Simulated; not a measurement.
# Br4Cu3PtSe4Hg4, r2SCAN +U: a self-consistent calculation at fixed positions

Program: an electronic-structure code (development build), plane waves with its own PAW datasets. The cell is a crystal's, with a point defect. It was generated, and needn't be a real material.

## Input

Lengths are in Å, energies in eV and positions fractional. Keys for the starting density, mixing and convergence are left out.

```yaml
crystal:
  lattice:
    - [10.151267, 0.037494, -0.013687]
    - [0.015849, 4.301868, 0.02577]
    - [-0.012419, 0.055318, 9.202485]
  atoms:
    - { symbol: Br, position: [0.249722, 0.018522, 0.466687] }
    - { symbol: Br, position: [0.747312, 0.039938, 0.539524] }
    - { symbol: Cu, position: [0.107084, 0.007646, 0.219418] }
    - { symbol: Pt, position: [0.41417, 0.020976, 0.208349] }
    - { symbol: Cu, position: [0.601524, 0.97047, 0.803062] }
    - { symbol: Cu, position: [0.915183, 0.985185, 0.797749] }
    - { symbol: Br, position: [0.240665, 0.968436, 0.028669] }
    - { symbol: Br, position: [0.753799, 0.961427, 0.987689] }
    - { symbol: Se, position: [0.012705, 0.512235, 0.770735] }
    - { symbol: Se, position: [0.480893, 0.496835, 0.760792] }
    - { symbol: Se, position: [0.500504, 0.488147, 0.238079] }
    - { symbol: Se, position: [0.999425, 0.504268, 0.249813] }
    - { symbol: Hg, position: [0.273693, 0.459498, 0.782223] }
    - { symbol: Hg, position: [0.744554, 0.489373, 0.219069] }
    - { symbol: Hg, position: [0.007028, 0.482717, 0.502617] }
    - { symbol: Hg, position: [0.494831, 0.509704, 0.51359] }
  symmetry: { detect: false, time_reversal: true }
kpoints:
  mp_grid: { grid: [2, 4, 2], shift: [0.0, 0.5, 0.0] }
magnetization:
  spin_polarized: true
scf:
  occupations: { method: gaussian, width: 0.2888 }
  lower_state_search: "off"
hamiltonian:
  pseudopotentials: { kind: paw }
  xc: r2scan
  hubbard:
    projectors: all-electron-ortho-atomic
    sites: [{ species: Cu, l: d, u_eff: 2.58 }]
total_charge: 2
basis:
  ecutwfc: 500
```

## Result

- Free energy: -120842.5788 eV per cell, -7552.6612 eV per atom (its zero depends on the PAW datasets)
- Energy extrapolated to zero smearing: -120842.3936 eV per cell
- Valence electrons: 245
- k-points at the start of the run: 8
- Spin: collinear, with every site's spin moment under 0.01 μB

Electrons near each atom are the smooth valence density's integral over a sphere (radii in Å: Br 1.40, Cu 1.40, Pt 1.40, Se 1.40, Hg 1.40). The spheres may overlap, only waves up to 11 Å⁻¹ are summed, and the values aren't ionic charges.

| Atom | Electrons |
|---|---|
| Br 1 | 5.99 |
| Br 2 | 5.96 |
| Cu 3 | 18.56 |
| Pt 4 | 17.04 |
| Cu 5 | 18.39 |
| Cu 6 | 18.45 |
| Br 7 | 6.19 |
| Br 8 | 6.13 |
| Se 9 | 15.10 |
| Se 10 | 15.70 |
| Se 11 | 15.41 |
| Se 12 | 15.18 |
| Hg 13 | 18.80 |
| Hg 14 | 18.50 |
| Hg 15 | 18.64 |
| Hg 16 | 18.66 |

Long-wave Fourier components of the smooth valence density, as its integral over the cell times exp(-iG·r), in electrons:

| h k l | d, Å | Re | Im |
|---|---|---|---|
| 1 0 0 | 10.151 | -2.08 | -4.04 |
| 0 0 1 | 9.202 | -6.59 | 1.92 |
| 1 0 -1 | 6.827 | 2.38 | 5.73 |
| 1 0 1 | 6.808 | -5.15 | 0.39 |
| 2 0 0 | 5.075 | 58.5 | -1.08 |
| 0 0 2 | 4.601 | -87.0 | 5.30 |
| 2 0 -1 | 4.449 | -17.9 | -4.12 |
| 2 0 1 | 4.439 | -37.0 | 4.23 |
| 0 1 0 | 4.301 | -33.0 | -3.32 |
| 1 0 -2 | 4.195 | 4.25 | -3.52 |
| 1 0 2 | 4.186 | -4.07 | 7.92 |
| 1 1 0 | 3.971 | -1.03 | 4.15 |
| 1 -1 0 | 3.950 | 11.5 | 3.25 |
| 0 1 1 | 3.915 | 31.6 | 4.38 |

This state isn't known to be the ground state.
